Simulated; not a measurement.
# BaTiO3, r2SCAN: a self-consistent calculation at fixed positions

Program: an electronic-structure code (development build), plane waves with its own PAW datasets. The cell matches entry 9014668 of the Crystallography Open Database, at 0.990 times its volume per atom.

## Input

Lengths are in Å, energies in eV and positions fractional. Keys for the starting density, mixing and convergence are left out.

```yaml
crystal:
  lattice:
    - [3.9857082, 0.0, 0.0]
    - [0.0, 3.9857082, 0.0]
    - [0.0, 0.0, 4.00903159]
  atoms:
    - { symbol: Ba, position: [0.0, 0.0, 0.0] }
    - { symbol: Ti, position: [0.5, 0.5, 0.5021] }
    - { symbol: O, position: [0.5, 0.5, 0.9847] }
    - { symbol: O, position: [0.5, 0.0, 0.513] }
    - { symbol: O, position: [0.0, 0.5, 0.513] }
kpoints:
  mp_grid: { grid: [5, 5, 5], shift: [0.5, 0.5, 0.0] }
magnetization:
  spin_polarized: false
scf:
  occupations: { method: fermi_dirac }
  lower_state_search: "off"
hamiltonian:
  pseudopotentials: { kind: paw }
  xc: r2scan
basis:
  ecutwfc: 500
```

## Result

- Free energy: -10183.7408 eV per cell, -2036.7482 eV per atom (its zero depends on the PAW datasets)
- Energy extrapolated to zero smearing: -10183.7408 eV per cell
- Valence electrons: 40
- k-points at the start of the run: 18
- Spin: not polarised

Electrons near each atom are the smooth valence density's integral over a sphere (radii in Å: Ba 1.40, Ti 1.40, O 0.95). The spheres may overlap, only waves up to 11 Å⁻¹ are summed, and the values aren't ionic charges.

| Atom | Electrons |
|---|---|
| Ba 1 | 7.45 |
| Ti 2 | 11.68 |
| O 3 | 5.74 |
| O 4 | 5.75 |
| O 5 | 5.75 |

Long-wave Fourier components of the smooth valence density, as its integral over the cell times exp(-iG·r), in electrons:

| h k l | d, Å | Re | Im |
|---|---|---|---|
| 0 0 1 | 4.009 | -8.51 | 1.48 |
| 0 1 0 | 3.986 | -8.51 | 0.00 |
| 1 0 0 | 3.986 | -8.51 | 0.00 |
| 0 1 1 | 2.826 | 5.48 | -0.53 |
| 0 1 -1 | 2.826 | 5.48 | 0.53 |
| 1 0 1 | 2.826 | 5.48 | -0.53 |
| 1 0 -1 | 2.826 | 5.48 | 0.53 |
| 1 1 0 | 2.818 | 5.43 | 0.00 |
| 1 -1 0 | 2.818 | 5.43 | 0.00 |
| 1 1 1 | 2.306 | 7.05 | -0.16 |
| 1 1 -1 | 2.306 | 7.05 | 0.16 |
| 1 -1 1 | 2.306 | 7.05 | -0.16 |
| 1 -1 -1 | 2.306 | 7.05 | 0.16 |
| 0 0 2 | 2.005 | 14.8 | -0.53 |

This state isn't known to be the ground state.
